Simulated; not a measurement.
# Co2N4C2Cr2Cd2As2F2, a composed functional: a self-consistent calculation at fixed positions

Program: an electronic-structure code (development build), plane waves with its own PAW datasets. The cell is a stack of two films. It was generated, and needn't be a real material.

## Input

Lengths are in Å, energies in eV and positions fractional. Keys for the starting density, mixing and convergence are left out.

```yaml
crystal:
  lattice:
    - [3.692967, 0.000359, -0.001373]
    - [0.000889, 9.164637, -0.002274]
    - [-0.002658, -0.001775, 7.149203]
  atoms:
    - { symbol: Co, position: [0.045534, 0.423685, 0.307763] }
    - { symbol: Co, position: [0.073438, 0.908692, 0.291149] }
    - { symbol: "N", position: [0.568769, 0.282693, 0.196494] }
    - { symbol: "N", position: [0.049942, 0.79004, 0.066527] }
    - { symbol: "N", position: [0.591787, 0.023108, 0.190503] }
    - { symbol: "N", position: [0.083142, 0.517406, 0.057717] }
    - { symbol: C, position: [0.579465, 0.151638, 0.18533] }
    - { symbol: C, position: [0.087738, 0.661747, 0.069012] }
    - { symbol: Cr, position: [0.985723, 0.612512, 0.819901] }
    - { symbol: Cr, position: [0.483085, 0.902852, 0.540079] }
    - { symbol: Cd, position: [0.482159, 0.259653, 0.836995] }
    - { symbol: Cd, position: [0.975955, 0.259836, 0.533071] }
    - { symbol: As, position: [0.006134, 0.078376, 0.843373] }
    - { symbol: As, position: [0.489721, 0.44739, 0.521159] }
    - { symbol: F, position: [0.494437, 0.758947, 0.841051] }
    - { symbol: F, position: [0.998225, 0.74689, 0.530561] }
kpoints:
  mp_grid: { grid: [5, 2, 3], shift: [0.0, 0.5, 0.0] }
magnetization:
  spin_polarized: false
scf:
  occupations: { method: fermi_dirac, width: 0.1044 }
  lower_state_search: "off"
hamiltonian:
  pseudopotentials: { kind: paw }
  xc: { exchange: { rpbe: 0.7, slater: 0.3 }, correlation: pbesol }
basis:
  ecutwfc: 420
```

## Result

- Free energy: -46636.2500 eV per cell, -2914.7656 eV per atom (its zero depends on the PAW datasets)
- Energy extrapolated to zero smearing: -46635.8927 eV per cell
- Valence electrons: 174
- k-points at the start of the run: 15
- Spin: not polarised

Electrons near each atom are the smooth valence density's integral over a sphere (radii in Å: Co 1.39, N 1.02, C 1.06, Cr 1.40, Cd 1.40, As 1.40, F 0.96). The spheres may overlap, only waves up to 11 Å⁻¹ are summed, and the values aren't ionic charges.

| Atom | Electrons |
|---|---|
| Co 1 | 16.92 |
| Co 2 | 16.55 |
| N 3 | 5.28 |
| N 4 | 5.35 |
| N 5 | 5.34 |
| N 6 | 5.16 |
| C 7 | 5.53 |
| C 8 | 5.35 |
| Cr 9 | 13.37 |
| Cr 10 | 12.76 |
| Cd 11 | 18.91 |
| Cd 12 | 19.13 |
| As 13 | 13.96 |
| As 14 | 14.23 |
| F 15 | 6.62 |
| F 16 | 6.62 |

Long-wave Fourier components of the smooth valence density, as its integral over the cell times exp(-iG·r), in electrons:

| h k l | d, Å | Re | Im |
|---|---|---|---|
| 0 1 0 | 9.165 | -2.58 | -18.2 |
| 0 0 1 | 7.149 | -17.5 | 7.06 |
| 0 1 -1 | 5.638 | -1.11 | 8.83 |
| 0 1 1 | 5.636 | 11.0 | 5.71 |
| 0 2 0 | 4.582 | -10.2 | 22.9 |
| 0 2 -1 | 3.859 | -36.1 | -11.0 |
| 0 2 1 | 3.857 | 28.3 | -61.5 |
| 1 0 0 | 3.693 | 25.6 | -10.5 |
| 0 0 2 | 3.575 | -3.58 | 22.3 |
| 1 1 0 | 3.426 | 2.05 | 12.5 |
| 1 -1 0 | 3.425 | -11.9 | -9.22 |
| 0 1 -2 | 3.331 | -15.3 | 3.99 |
| 0 1 2 | 3.330 | -2.80 | 1.85 |
| 1 0 -1 | 3.282 | 2.97 | 17.0 |

This state isn't known to be the ground state.
